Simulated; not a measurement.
# H2KGa2, LDA: a self-consistent calculation at fixed positions

Program: an electronic-structure code (development build), plane waves with its own PAW datasets. The cell is a known structure type with other elements put in, then strained and with its atoms displaced. It was generated, and needn't be a real material.

## Input

Lengths are in Å, energies in eV and positions fractional. Keys for the starting density, mixing and convergence are left out.

```yaml
crystal:
  lattice:
    - [2.447648, 4.076437, 0.005141]
    - [-2.212326, 3.940573, 0.061405]
    - [-0.060867, 0.041564, 5.043898]
  atoms:
    - { symbol: H, position: [0.271459, 0.416845, 0.101662] }
    - { symbol: H, position: [0.664888, 0.668294, 0.850405] }
    - { symbol: K, position: [0.0159, 0.035255, 0.957076] }
    - { symbol: Ga, position: [0.340595, 0.315335, 0.490117] }
    - { symbol: Ga, position: [0.68976, 0.645142, 0.54016] }
kpoints:
  mp_grid: { grid: [4, 5, 4], shift: [0.5, 0.0, 0.0] }
magnetization:
  spin_polarized: false
scf:
  occupations: { method: methfessel_paxton, width: 0.0725 }
  lower_state_search: "off"
hamiltonian:
  pseudopotentials: { kind: paw }
  xc: lda
basis:
  ecutwfc: 420
```

## Result

- Free energy: -8941.0445 eV per cell, -1788.2089 eV per atom (its zero depends on the PAW datasets)
- Energy extrapolated to zero smearing: -8941.0445 eV per cell
- Valence electrons: 37
- k-points at the start of the run: 40
- Spin: not polarised

Electrons near each atom are the smooth valence density's integral over a sphere (radii in Å: H 0.66, K 1.40, Ga 1.40). The spheres may overlap, only waves up to 11 Å⁻¹ are summed, and the values aren't ionic charges.

| Atom | Electrons |
|---|---|
| H 1 | 0.57 |
| H 2 | 0.67 |
| K 3 | 7.86 |
| Ga 4 | 11.86 |
| Ga 5 | 12.09 |

Long-wave Fourier components of the smooth valence density, as its integral over the cell times exp(-iG·r), in electrons:

| h k l | d, Å | Re | Im |
|---|---|---|---|
| 0 0 1 | 5.042 | -13.9 | 4.12 |
| 1 0 0 | 4.130 | -3.78 | 0.17 |
| 1 1 0 | 4.003 | -5.92 | -2.25 |
| 0 1 0 | 3.924 | -5.58 | -2.34 |
| 1 0 -1 | 3.215 | 16.7 | -1.92 |
| 1 0 1 | 3.175 | 9.65 | -0.70 |
| 1 1 1 | 3.162 | 18.0 | -1.03 |
| 0 1 1 | 3.142 | 10.6 | 0.64 |
| 1 1 -1 | 3.109 | 10.2 | -1.67 |
| 0 1 -1 | 3.053 | 15.9 | 0.12 |
| 0 0 2 | 2.521 | 18.8 | -0.79 |
| 2 1 0 | 2.376 | 20.2 | -2.48 |
| 1 -1 0 | 2.326 | 19.7 | -2.49 |
| 1 2 0 | 2.258 | 19.0 | 0.16 |

This state isn't known to be the ground state.
